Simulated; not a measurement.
# Cd4Cr4O16, a composed functional +U: a self-consistent calculation at fixed positions

Program: an electronic-structure code (development build), plane waves with its own PAW datasets. The cell is strained, with displaced atoms. It was generated, and needn't be a real material.

## Input

Lengths are in Å, energies in eV and positions fractional. Keys for the starting density, mixing and convergence are left out.

```yaml
crystal:
  lattice:
    - [2.843894, 4.390317, 6.840043]
    - [2.805668, -4.379584, 0.00891]
    - [2.828959, 4.408893, -6.845619]
  atoms:
    - { symbol: Cd, position: [0.002063, 0.013071, 0.987196] }
    - { symbol: Cd, position: [0.500928, 0.992689, 0.499909] }
    - { symbol: Cd, position: [0.258741, 0.000706, 0.752712] }
    - { symbol: Cd, position: [0.742841, 0.013573, 0.247088] }
    - { symbol: Cr, position: [0.300774, 0.647408, 0.040759] }
    - { symbol: Cr, position: [0.814414, 0.654106, 0.55723] }
    - { symbol: Cr, position: [0.197433, 0.354015, 0.445875] }
    - { symbol: Cr, position: [0.694041, 0.34727, 0.947161] }
    - { symbol: O, position: [0.139177, 0.7581, 0.10234] }
    - { symbol: O, position: [0.631065, 0.748541, 0.598381] }
    - { symbol: O, position: [0.156923, 0.257374, 0.618199] }
    - { symbol: O, position: [0.642982, 0.249814, 0.107517] }
    - { symbol: O, position: [0.367927, 0.242271, 0.39128] }
    - { symbol: O, position: [0.883041, 0.258704, 0.901379] }
    - { symbol: O, position: [0.357143, 0.739644, 0.883657] }
    - { symbol: O, position: [0.84525, 0.75424, 0.379303] }
    - { symbol: O, position: [0.250423, 0.282181, 0.002959] }
    - { symbol: O, position: [0.750575, 0.291092, 0.495794] }
    - { symbol: O, position: [0.262896, 0.720372, 0.511141] }
    - { symbol: O, position: [0.755099, 0.748387, 0.013919] }
    - { symbol: O, position: [0.009304, 0.240363, 0.269823] }
    - { symbol: O, position: [0.521764, 0.236637, 0.762465] }
    - { symbol: O, position: [0.489292, 0.782261, 0.252571] }
    - { symbol: O, position: [0.984732, 0.740981, 0.734045] }
kpoints:
  mp_grid: { grid: [3, 4, 3], shift: [0.5, 0.5, 0.5] }
magnetization:
  spin_polarized: false
scf:
  occupations: { method: fermi_dirac, width: 0.0177 }
  lower_state_search: "off"
hamiltonian:
  pseudopotentials: { kind: paw }
  xc:
    exchange: { pbe: { weight: 1.0, kappa: 0.508, mu: 0.2689 } }
    correlation: pbe
  hubbard:
    projectors: all-electron-ortho-atomic
    sites: [{ species: Cr, l: d, u_eff: 6.79 }]
basis:
  ecutwfc: 420
```

## Result

- Free energy: -55728.1752 eV per cell, -2322.0073 eV per atom (its zero depends on the PAW datasets)
- Energy extrapolated to zero smearing: -55728.1752 eV per cell
- Valence electrons: 232
- k-points at the start of the run: 18
- Spin: not polarised

Electrons near each atom are the smooth valence density's integral over a sphere (radii in Å: Cd 1.40, Cr 1.40, O 0.95). The spheres may overlap, only waves up to 11 Å⁻¹ are summed, and the values aren't ionic charges.

| Atom | Electrons |
|---|---|
| Cd 1 | 18.90 |
| Cd 2 | 18.94 |
| Cd 3 | 18.77 |
| Cd 4 | 18.89 |
| Cr 5 | 14.97 |
| Cr 6 | 15.20 |
| Cr 7 | 15.04 |
| Cr 8 | 14.79 |
| O 9 | 5.51 |
| O 10 | 5.53 |
| O 11 | 5.56 |
| O 12 | 5.60 |
| O 13 | 5.51 |
| O 14 | 5.54 |
| O 15 | 5.62 |
| O 16 | 5.53 |
| O 17 | 5.62 |
| O 18 | 5.63 |
| O 19 | 5.65 |
| O 20 | 5.54 |
| O 21 | 5.61 |
| O 22 | 5.65 |
| O 23 | 5.57 |
| O 24 | 5.68 |

Eigenvalues of the Hubbard occupation matrices (for one spin):

- Cr 5 3d: 0.40 0.41 0.42 0.43 0.48
- Cr 6 3d: 0.40 0.42 0.42 0.44 0.47
- Cr 7 3d: 0.40 0.41 0.43 0.44 0.47
- Cr 8 3d: 0.40 0.41 0.43 0.43 0.48

Long-wave Fourier components of the smooth valence density, as the integral over the cell of the density times exp(-iG·r), in electrons:

| h k l | d, Å | Re | Im |
|---|---|---|---|
| 1 0 0 | 7.818 | -1.92 | -0.54 |
| 0 0 1 | 7.816 | 0.51 | 1.98 |
| 1 0 -1 | 6.843 | -1.23 | -2.09 |
| 0 1 -1 | 4.850 | 3.31 | -1.94 |
| 1 -1 0 | 4.840 | -4.37 | 3.11 |
| 1 0 1 | 4.762 | 40.5 | 0.85 |
| 0 1 0 | 4.731 | 37.3 | -1.79 |
| 1 -1 1 | 4.389 | 51.5 | 1.85 |
| 2 0 -1 | 4.115 | 2.23 | -4.01 |
| 1 0 -2 | 4.114 | -1.19 | -2.26 |
| 2 0 0 | 3.909 | -39.3 | 1.36 |
| 0 0 2 | 3.908 | 41.5 | 3.37 |
| 1 1 -1 | 3.898 | 42.9 | -0.24 |
| 1 -1 -1 | 3.886 | -40.2 | -0.30 |

This state isn't known to be the ground state. Spin polarisation was switched off, and a magnetic state may lie much lower.
